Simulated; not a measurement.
# HoAg4Sb2, PBE: a self-consistent calculation at fixed positions

Program: an electronic-structure code (development build), plane waves with its own PAW datasets. The cell is a known structure type with other elements put in, at an estimated volume. It was generated, and needn't be a real material.

## Input

Lengths are in Å, energies in eV and positions fractional. Keys for the starting density, mixing and convergence are left out.

```yaml
crystal:
  lattice:
    - [2.308505, 3.99844, 0.0]
    - [-2.308505, 3.99844, 0.0]
    - [0.0, -2.665627, 8.043452]
  atoms:
    - { symbol: Ho, position: [0.0, 0.0, 0.0] }
    - { symbol: Ag, position: [0.14196, 0.14196, 0.42588] }
    - { symbol: Ag, position: [0.85804, 0.85804, 0.57412] }
    - { symbol: Ag, position: [0.43411, 0.43411, 0.30233] }
    - { symbol: Ag, position: [0.56589, 0.56589, 0.69767] }
    - { symbol: Sb, position: [0.25634, 0.25634, 0.76902] }
    - { symbol: Sb, position: [0.74366, 0.74366, 0.23098] }
kpoints:
  mp_grid: { grid: [5, 5, 3], shift: [0.5, 0.5, 0.5] }
magnetization:
  spin_polarized: false
scf:
  occupations: { method: fermi_dirac }
  lower_state_search: "off"
hamiltonian:
  pseudopotentials: { kind: paw }
  xc: pbe
basis:
  ecutwfc: 420
```

## Result

- Free energy: -54650.0568 eV per cell, -7807.1510 eV per atom (its zero depends on the PAW datasets)
- Energy extrapolated to zero smearing: -54649.6894 eV per cell
- Valence electrons: 127
- k-points at the start of the run: 24
- Spin: not polarised

Electrons near each atom are the smooth valence density's integral over a sphere (radii in Å: Ho 1.40, Ag 1.40, Sb 1.40). The spheres may overlap, only waves up to 11 Å⁻¹ are summed, and the values aren't ionic charges.

| Atom | Electrons |
|---|---|
| Ho 1 | 18.90 |
| Ag 2 | 18.12 |
| Ag 3 | 18.12 |
| Ag 4 | 18.18 |
| Ag 5 | 18.18 |
| Sb 6 | 13.25 |
| Sb 7 | 13.25 |

Long-wave Fourier components of the smooth valence density, as its integral over the cell times exp(-iG·r), in electrons:

| h k l | d, Å | Re | Im |
|---|---|---|---|
| 0 0 1 | 8.043 | -20.6 | 0.00 |
| 0 0 2 | 4.022 | -11.0 | 0.00 |
| 0 1 0 | 3.945 | 6.43 | 0.00 |
| 1 0 0 | 3.945 | 6.43 | 0.00 |
| 1 1 -1 | 3.945 | 6.44 | 0.00 |
| 0 1 -1 | 3.795 | 8.06 | 0.00 |
| 1 0 -1 | 3.795 | 8.06 | 0.00 |
| 1 1 0 | 3.795 | 8.07 | 0.00 |
| 1 1 -2 | 3.333 | 6.54 | 0.00 |
| 0 1 1 | 3.333 | 6.55 | 0.00 |
| 1 0 1 | 3.333 | 6.55 | 0.00 |
| 0 1 -2 | 3.079 | 16.1 | 0.00 |
| 1 0 -2 | 3.079 | 16.1 | 0.00 |
| 1 1 1 | 3.079 | 16.1 | 0.00 |

This state isn't known to be the ground state.
